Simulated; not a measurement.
# Na2Sc2As2Se8, PBE: a self-consistent calculation at fixed positions

Program: an electronic-structure code (development build), plane waves with its own PAW datasets. The cell is a known structure type with other elements put in, then strained and with its atoms displaced. It was generated, and needn't be a real material.

## Input

Lengths are in Å, energies in eV and positions fractional. Keys for the starting density, mixing and convergence are left out.

```yaml
crystal:
  lattice:
    - [-10.052896, -0.005876, 0.004949]
    - [-0.004601, -4.982508, 3.369044]
    - [0.001253, 4.989383, 3.379169]
  atoms:
    - { symbol: Na, position: [0.759851, 0.766891, 0.372629] }
    - { symbol: Na, position: [0.236978, 0.381069, 0.783282] }
    - { symbol: Sc, position: [0.506467, 0.054236, 0.043978] }
    - { symbol: Sc, position: [0.003967, 0.053061, 0.065897] }
    - { symbol: As, position: [0.249617, 0.820792, 0.357854] }
    - { symbol: As, position: [0.76422, 0.326983, 0.75369] }
    - { symbol: Se, position: [0.412364, 0.586385, 0.144592] }
    - { symbol: Se, position: [0.578111, 0.174728, 0.650884] }
    - { symbol: Se, position: [0.075547, 0.572495, 0.156842] }
    - { symbol: Se, position: [0.936519, 0.217229, 0.60566] }
    - { symbol: Se, position: [0.254999, 0.891787, 0.730041] }
    - { symbol: Se, position: [0.745864, 0.768489, 0.906965] }
    - { symbol: Se, position: [0.746695, 0.314207, 0.105041] }
    - { symbol: Se, position: [0.246369, 0.127359, 0.305131] }
kpoints:
  mp_grid: { grid: [2, 3, 3], shift: [0.5, 0.0, 0.5] }
magnetization:
  spin_polarized: false
scf:
  occupations: { method: fermi_dirac }
  lower_state_search: "off"
hamiltonian:
  pseudopotentials: { kind: paw }
  xc: pbe
basis:
  ecutwfc: 420
```

## Result

- Free energy: -60711.7683 eV per cell, -4336.5549 eV per atom (its zero depends on the PAW datasets)
- Energy extrapolated to zero smearing: -60711.6010 eV per cell
- Valence electrons: 198
- k-points at the start of the run: 9
- Spin: not polarised

Electrons near each atom are the smooth valence density's integral over a sphere (radii in Å: Na 1.40, Sc 1.40, As 1.40, Se 1.40). The spheres may overlap, only waves up to 11 Å⁻¹ are summed, and the values aren't ionic charges.

| Atom | Electrons |
|---|---|
| Na 1 | 8.34 |
| Na 2 | 8.43 |
| Sc 3 | 9.31 |
| Sc 4 | 9.30 |
| As 5 | 15.20 |
| As 6 | 15.38 |
| Se 7 | 15.15 |
| Se 8 | 15.36 |
| Se 9 | 15.10 |
| Se 10 | 15.57 |
| Se 11 | 15.30 |
| Se 12 | 15.04 |
| Se 13 | 15.33 |
| Se 14 | 15.58 |

Long-wave Fourier components of the smooth valence density, as its integral over the cell times exp(-iG·r), in electrons:

| h k l | d, Å | Re | Im |
|---|---|---|---|
| 1 0 0 | 10.053 | 2.87 | -1.70 |
| 0 0 1 | 5.594 | 18.7 | -3.97 |
| 0 1 0 | 5.583 | 12.7 | -16.1 |
| 2 0 0 | 5.026 | -46.8 | -0.85 |
| 0 1 -1 | 4.986 | -42.2 | -0.62 |
| 1 0 1 | 4.888 | -31.3 | 10.5 |
| 1 0 -1 | 4.888 | 22.3 | 17.5 |
| 1 1 0 | 4.884 | 19.7 | -16.3 |
| 1 -1 0 | 4.878 | -29.3 | -8.89 |
| 1 1 -1 | 4.469 | -5.22 | 8.68 |
| 1 -1 1 | 4.465 | 5.92 | -4.45 |
| 2 0 1 | 3.739 | 7.63 | -10.9 |
| 2 0 -1 | 3.739 | 4.81 | 6.24 |
| 2 1 0 | 3.738 | -5.28 | -19.6 |

This state isn't known to be the ground state.
